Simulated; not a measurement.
# MgLiSnPd, PBEsol: a self-consistent calculation at fixed positions

Program: an electronic-structure code (development build), plane waves with its own PAW datasets. The cell is a known structure type with other elements put in, then strained and with its atoms displaced. It was generated, and needn't be a real material.

## Input

Lengths are in Å, energies in eV and positions fractional. Keys for the starting density, mixing and convergence are left out.

```yaml
crystal:
  lattice:
    - [-0.042551, 3.132228, 3.090047]
    - [3.045753, 0.013098, 3.034398]
    - [3.051656, 3.082482, 0.007195]
  atoms:
    - { symbol: Mg, position: [0.507818, 0.49529, 0.508763] }
    - { symbol: Li, position: [0.742316, 0.764018, 0.747304] }
    - { symbol: Sn, position: [0.98485, 0.018196, 0.003529] }
    - { symbol: Pd, position: [0.251366, 0.258366, 0.249356] }
kpoints:
  mp_grid: { grid: [5, 5, 5], shift: [0.5, 0.5, 0.5] }
magnetization:
  spin_polarized: false
scf:
  occupations: { method: fermi_dirac }
  lower_state_search: "off"
hamiltonian:
  pseudopotentials: { kind: paw }
  xc: pbesol
basis:
  ecutwfc: 420
```

## Result

- Free energy: -14973.5605 eV per cell, -3743.3901 eV per atom (its zero depends on the PAW datasets)
- Energy extrapolated to zero smearing: -14973.5458 eV per cell
- Valence electrons: 45
- k-points at the start of the run: 63
- Spin: not polarised

Electrons near each atom are the smooth valence density's integral over a sphere (radii in Å: Mg 1.40, Li 1.40, Sn 1.40, Pd 1.40). The spheres may overlap, only waves up to 11 Å⁻¹ are summed, and the values aren't ionic charges.

| Atom | Electrons |
|---|---|
| Mg 1 | 9.28 |
| Li 2 | 3.16 |
| Sn 3 | 12.58 |
| Pd 4 | 17.62 |

Long-wave Fourier components of the smooth valence density, as the integral over the cell of the density times exp(-iG·r), in electrons:

| h k l | d, Å | Re | Im |
|---|---|---|---|
| 1 0 0 | 3.609 | 1.50 | -9.90 |
| 1 1 1 | 3.543 | 2.40 | 11.2 |
| 0 0 1 | 3.533 | 1.70 | -10.8 |
| 0 1 0 | 3.523 | 1.10 | -12.3 |
| 1 0 1 | 3.100 | 1.67 | -0.21 |
| 0 1 1 | 3.070 | 1.68 | -0.61 |
| 1 1 0 | 3.058 | 1.76 | 0.51 |
| 2 1 1 | 2.199 | 21.8 | -0.94 |
| 1 -1 0 | 2.194 | 21.6 | 1.32 |
| 1 0 -1 | 2.183 | 21.6 | 0.66 |
| 1 1 2 | 2.169 | 21.5 | -1.59 |
| 0 1 -1 | 2.155 | 21.3 | -0.64 |
| 1 2 1 | 2.150 | 21.2 | -2.21 |
| 2 0 1 | 1.885 | -0.51 | 6.87 |

This state isn't known to be the ground state.
